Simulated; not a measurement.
# Pt2H8K4, r2SCAN: a self-consistent calculation at fixed positions

Program: an electronic-structure code (development build), plane waves with its own PAW datasets. The cell matches entry 1529695 of the Crystallography Open Database, at 1.038 times its volume per atom.

## Input

Lengths are in Å, energies in eV and positions fractional. Keys for the starting density, mixing and convergence are left out.

```yaml
crystal:
  lattice:
    - [5.652439, 0.0, 0.0]
    - [0.0, 5.652439, 0.0]
    - [0.0, 0.0, 8.187024]
  atoms:
    - { symbol: Pt, position: [0.0, 0.0, 0.0] }
    - { symbol: Pt, position: [0.5, 0.5, 0.5] }
    - { symbol: H, position: [0.201, 0.201, 0.0] }
    - { symbol: H, position: [0.299, 0.701, 0.5] }
    - { symbol: H, position: [0.799, 0.799, 0.0] }
    - { symbol: H, position: [0.701, 0.299, 0.5] }
    - { symbol: H, position: [0.0, 0.0, 0.195] }
    - { symbol: H, position: [0.5, 0.5, 0.695] }
    - { symbol: H, position: [0.5, 0.5, 0.305] }
    - { symbol: H, position: [0.0, 0.0, 0.805] }
    - { symbol: K, position: [0.0, 0.5, 0.25] }
    - { symbol: K, position: [0.0, 0.5, 0.75] }
    - { symbol: K, position: [0.5, 0.0, 0.25] }
    - { symbol: K, position: [0.5, 0.0, 0.75] }
kpoints:
  mp_grid: { grid: [3, 3, 3], shift: [0.5, 0.5, 0.5] }
magnetization:
  spin_polarized: false
scf:
  occupations: { method: fermi_dirac, width: 0.0267 }
  lower_state_search: "off"
hamiltonian:
  pseudopotentials: { kind: paw }
  xc: r2scan
basis:
  ecutwfc: 500
```

## Result

- Free energy: -31377.7572 eV per cell, -2241.2684 eV per atom (its zero depends on the PAW datasets)
- Energy extrapolated to zero smearing: -31377.7572 eV per cell
- Valence electrons: 80
- k-points at the start of the run: 6
- Spin: not polarised

Electrons near each atom are the smooth valence density's integral over a sphere (radii in Å: Pt 1.40, H 0.66, K 1.40). The spheres may overlap, only waves up to 11 Å⁻¹ are summed, and the values aren't ionic charges.

| Atom | Electrons |
|---|---|
| Pt 1 | 17.52 |
| Pt 2 | 17.52 |
| H 3 | 0.74 |
| H 4 | 0.74 |
| H 5 | 0.74 |
| H 6 | 0.74 |
| H 7 | 0.74 |
| H 8 | 0.74 |
| H 9 | 0.74 |
| H 10 | 0.74 |
| K 11 | 7.82 |
| K 12 | 7.82 |
| K 13 | 7.82 |
| K 14 | 7.82 |

Long-wave Fourier components of the smooth valence density, as its integral over the cell times exp(-iG·r), in electrons:

| h k l | d, Å | Re | Im |
|---|---|---|---|
| 0 1 1 | 4.652 | 31.5 | 0.00 |
| 0 1 -1 | 4.652 | 31.5 | 0.00 |
| 1 0 1 | 4.652 | 31.5 | 0.00 |
| 1 0 -1 | 4.652 | 31.5 | 0.00 |
| 0 0 2 | 4.093 | 2.73 | 0.00 |
| 1 1 0 | 3.997 | 5.79 | 0.00 |
| 1 -1 0 | 3.997 | 5.79 | 0.00 |
| 1 1 1 | 3.592 | -3.05 | 0.00 |
| 1 1 -1 | 3.592 | -3.05 | 0.00 |
| 1 -1 1 | 3.592 | 3.05 | 0.00 |
| 1 -1 -1 | 3.592 | 3.05 | 0.00 |
| 1 1 2 | 2.860 | 38.1 | 0.00 |
| 1 1 -2 | 2.860 | 38.1 | 0.00 |
| 1 -1 2 | 2.860 | 38.1 | 0.00 |

This state isn't known to be the ground state.
